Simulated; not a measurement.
# Ni, PBE: a self-consistent calculation at fixed positions

Program: an electronic-structure code (development build), plane waves with its own PAW datasets. The cell is a known structure type with other elements put in, at an estimated volume. It was generated, and needn't be a real material.

## Input

Lengths are in Å, energies in eV and positions fractional. Keys for the starting density, mixing and convergence are left out.

```yaml
crystal:
  lattice:
    - [0.0, 1.721891, 1.721891]
    - [1.721891, 0.0, 1.721891]
    - [1.721891, 1.721891, 0.0]
  atoms:
    - { symbol: Ni, position: [0.0, 0.0, 0.0] }
kpoints:
  mp_grid: { grid: [9, 9, 9], shift: [0.0, 0.0, 0.0] }
magnetization:
  spin_polarized: false
scf:
  occupations: { method: fermi_dirac }
  lower_state_search: "off"
hamiltonian:
  pseudopotentials: { kind: paw }
  xc: pbe
basis:
  ecutwfc: 420
```

## Result

- Free energy: -5839.6984 eV per cell, -5839.6984 eV per atom (its zero depends on the PAW datasets)
- Energy extrapolated to zero smearing: -5839.6583 eV per cell
- Valence electrons: 18
- k-points at the start of the run: 35
- Spin: not polarised

Electrons near each atom are the smooth valence density's integral over a sphere (radii in Å: Ni 1.38). The spheres may overlap, only waves up to 11 Å⁻¹ are summed, and the values aren't ionic charges.

| Atom | Electrons |
|---|---|
| Ni 1 | 18.28 |

Long-wave Fourier components of the smooth valence density, as its integral over the cell times exp(-iG·r), in electrons:

| h k l | d, Å | Re | Im |
|---|---|---|---|
| 0 1 0 | 1.988 | 10.4 | 0.00 |
| 1 0 0 | 1.988 | 10.4 | 0.00 |
| 0 0 1 | 1.988 | 10.4 | 0.00 |
| 1 1 1 | 1.988 | 10.4 | 0.00 |
| 0 1 1 | 1.722 | 9.10 | 0.00 |
| 1 0 1 | 1.722 | 9.10 | 0.00 |
| 1 1 0 | 1.722 | 9.10 | 0.00 |
| 0 1 -1 | 1.218 | 5.76 | 0.00 |
| 1 0 -1 | 1.218 | 5.76 | 0.00 |
| 1 2 1 | 1.218 | 5.76 | 0.00 |
| 1 -1 0 | 1.218 | 5.76 | 0.00 |
| 2 1 1 | 1.218 | 5.76 | 0.00 |
| 1 1 2 | 1.218 | 5.76 | 0.00 |
| 0 2 1 | 1.038 | 4.21 | 0.00 |

This state isn't known to be the ground state.
